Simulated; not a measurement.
# ReCs2Br6, PBEsol +U with spin-orbit coupling: a self-consistent calculation at fixed positions

Program: an electronic-structure code (development build), plane waves with its own PAW datasets. The cell is a known structure type with other elements put in, at an estimated volume. It was generated, and needn't be a real material.

## Input

Lengths are in Å, energies in eV and positions fractional. Keys for the starting density, mixing and convergence are left out.

```yaml
crystal:
  lattice:
    - [0.0, 5.64360667, 5.64360667]
    - [5.64360667, 0.0, 5.64360667]
    - [5.64360667, 5.64360667, 0.0]
  atoms:
    - { symbol: Re, position: [0.0, 0.0, 0.0] }
    - { symbol: Cs, position: [0.25, 0.25, 0.25] }
    - { symbol: Cs, position: [0.75, 0.75, 0.75] }
    - { symbol: Br, position: [0.776099444, 0.223900556, 0.223900556] }
    - { symbol: Br, position: [0.223900556, 0.776099444, 0.776099444] }
    - { symbol: Br, position: [0.223900556, 0.776099444, 0.223900556] }
    - { symbol: Br, position: [0.776099444, 0.223900556, 0.776099444] }
    - { symbol: Br, position: [0.223900556, 0.223900556, 0.776099444] }
    - { symbol: Br, position: [0.776099444, 0.776099444, 0.223900556] }
kpoints:
  mp_grid: { grid: [3, 3, 3], shift: [0.0, 0.0, 0.0] }
magnetization:
  noncollinear: true
  spin_orbit: true
scf:
  occupations: { method: gaussian, width: 0.073 }
hamiltonian:
  pseudopotentials: { kind: paw_fr }
  xc: pbesol
  hubbard:
    projectors: all-electron-ortho-atomic
    sites: [{ species: Re, l: d, u_eff: 2.82 }]
basis:
  ecutwfc: 420
```

## Result

- Free energy: -38370.4489 eV per cell, -4263.3832 eV per atom (its zero depends on the PAW datasets)
- Energy extrapolated to zero smearing: -38370.4354 eV per cell
- Valence electrons: 75
- k-points at the start of the run: 14 (the crystal's symmetry wasn't imposed)
- Spin: spinor wavefunctions, with every site's spin moment under 0.01 μB

Electrons near each atom are the smooth valence density's integral over a sphere (radii in Å: Re 1.40, Cs 1.40, Br 1.40). The spheres may overlap, only waves up to 11 Å⁻¹ are summed, and the values aren't ionic charges.

| Atom | Electrons |
|---|---|
| Re 1 | 13.44 |
| Cs 2 | 6.66 |
| Cs 3 | 6.66 |
| Br 4 | 6.09 |
| Br 5 | 6.09 |
| Br 6 | 6.09 |
| Br 7 | 6.09 |
| Br 8 | 6.09 |
| Br 9 | 6.09 |

Eigenvalues of the Hubbard occupation matrices (spin and orbital together):

- Re 1 5d: 0.23 0.23 0.42 0.42 0.43 0.43 0.71 0.71 0.98 0.98

Long-wave Fourier components of the smooth valence density, as its integral over the cell times exp(-iG·r), in electrons:

| h k l | d, Å | Re | Im |
|---|---|---|---|
| 0 0 1 | 6.517 | 18.6 | 0.00 |
| 0 1 0 | 6.517 | 18.6 | 0.00 |
| 1 0 0 | 6.517 | 18.6 | 0.00 |
| 1 1 1 | 6.517 | 18.6 | 0.00 |
| 0 1 1 | 5.644 | 11.3 | 0.00 |
| 1 0 1 | 5.644 | 11.3 | 0.00 |
| 1 1 0 | 5.644 | 11.2 | 0.00 |
| 0 1 -1 | 3.991 | 11.9 | 0.00 |
| 1 0 -1 | 3.991 | 11.9 | 0.00 |
| 1 1 2 | 3.991 | 11.9 | 0.00 |
| 1 2 1 | 3.991 | 11.9 | 0.00 |
| 1 -1 0 | 3.991 | 11.9 | 0.00 |
| 2 1 1 | 3.991 | 11.9 | 0.00 |
| 0 1 2 | 3.403 | 8.07 | 0.00 |

A later search on this cell and these settings reached a state 111 meV per atom lower, so the state above isn't the ground state.
